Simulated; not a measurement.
# Pt4Ge4, PBE: a self-consistent calculation at fixed positions

Program: an electronic-structure code (development build), plane waves with its own PAW datasets. The cell matches entry 9008939 of the Crystallography Open Database, at 1.035 times its volume per atom.

## Input

Lengths are in Å, energies in eV and positions fractional. Keys for the starting density, mixing and convergence are left out.

```yaml
crystal:
  lattice:
    - [6.159032, 0.0, 0.0]
    - [0.0, 5.798878, 0.0]
    - [0.0, 0.0, 3.744182]
  atoms:
    - { symbol: Pt, position: [0.195, 0.01, 0.25] }
    - { symbol: Pt, position: [0.805, 0.99, 0.75] }
    - { symbol: Pt, position: [0.695, 0.49, 0.75] }
    - { symbol: Pt, position: [0.305, 0.51, 0.25] }
    - { symbol: Ge, position: [0.59, 0.195, 0.25] }
    - { symbol: Ge, position: [0.41, 0.805, 0.75] }
    - { symbol: Ge, position: [0.09, 0.305, 0.75] }
    - { symbol: Ge, position: [0.91, 0.695, 0.25] }
kpoints:
  mp_grid: { grid: [3, 3, 5], shift: [0.0, 0.0, 0.0] }
magnetization:
  spin_polarized: false
scf:
  occupations: { method: fermi_dirac }
  lower_state_search: "off"
hamiltonian:
  pseudopotentials: { kind: paw }
  xc: pbe
basis:
  ecutwfc: 420
```

## Result

- Free energy: -67275.6776 eV per cell, -8409.4597 eV per atom (its zero depends on the PAW datasets)
- Energy extrapolated to zero smearing: -67275.6417 eV per cell
- Valence electrons: 128
- k-points at the start of the run: 12
- Spin: not polarised

Electrons near each atom are the smooth valence density's integral over a sphere (radii in Å: Pt 1.40, Ge 1.40). The spheres may overlap, only waves up to 11 Å⁻¹ are summed, and the values aren't ionic charges.

| Atom | Electrons |
|---|---|
| Pt 1 | 17.14 |
| Pt 2 | 17.14 |
| Pt 3 | 17.14 |
| Pt 4 | 17.14 |
| Ge 5 | 13.09 |
| Ge 6 | 13.09 |
| Ge 7 | 13.09 |
| Ge 8 | 13.09 |

Long-wave Fourier components of the smooth valence density, as its integral over the cell times exp(-iG·r), in electrons:

| h k l | d, Å | Re | Im |
|---|---|---|---|
| 1 1 0 | 4.222 | 5.69 | 0.00 |
| 1 -1 0 | 4.222 | 5.69 | 0.00 |
| 1 0 1 | 3.199 | -21.8 | 0.00 |
| 1 0 -1 | 3.199 | 21.8 | 0.00 |
| 2 0 0 | 3.079 | -17.7 | 0.00 |
| 0 2 0 | 2.899 | 12.7 | 0.00 |
| 1 1 1 | 2.801 | 28.5 | 0.00 |
| 1 1 -1 | 2.801 | -28.5 | 0.00 |
| 1 -1 1 | 2.801 | -28.5 | 0.00 |
| 1 -1 -1 | 2.801 | 28.5 | 0.00 |
| 2 1 0 | 2.720 | -32.4 | 0.00 |
| 2 -1 0 | 2.720 | 32.4 | 0.00 |
| 1 2 0 | 2.623 | 7.70 | 0.00 |
| 1 -2 0 | 2.623 | -7.70 | 0.00 |

This state isn't known to be the ground state.
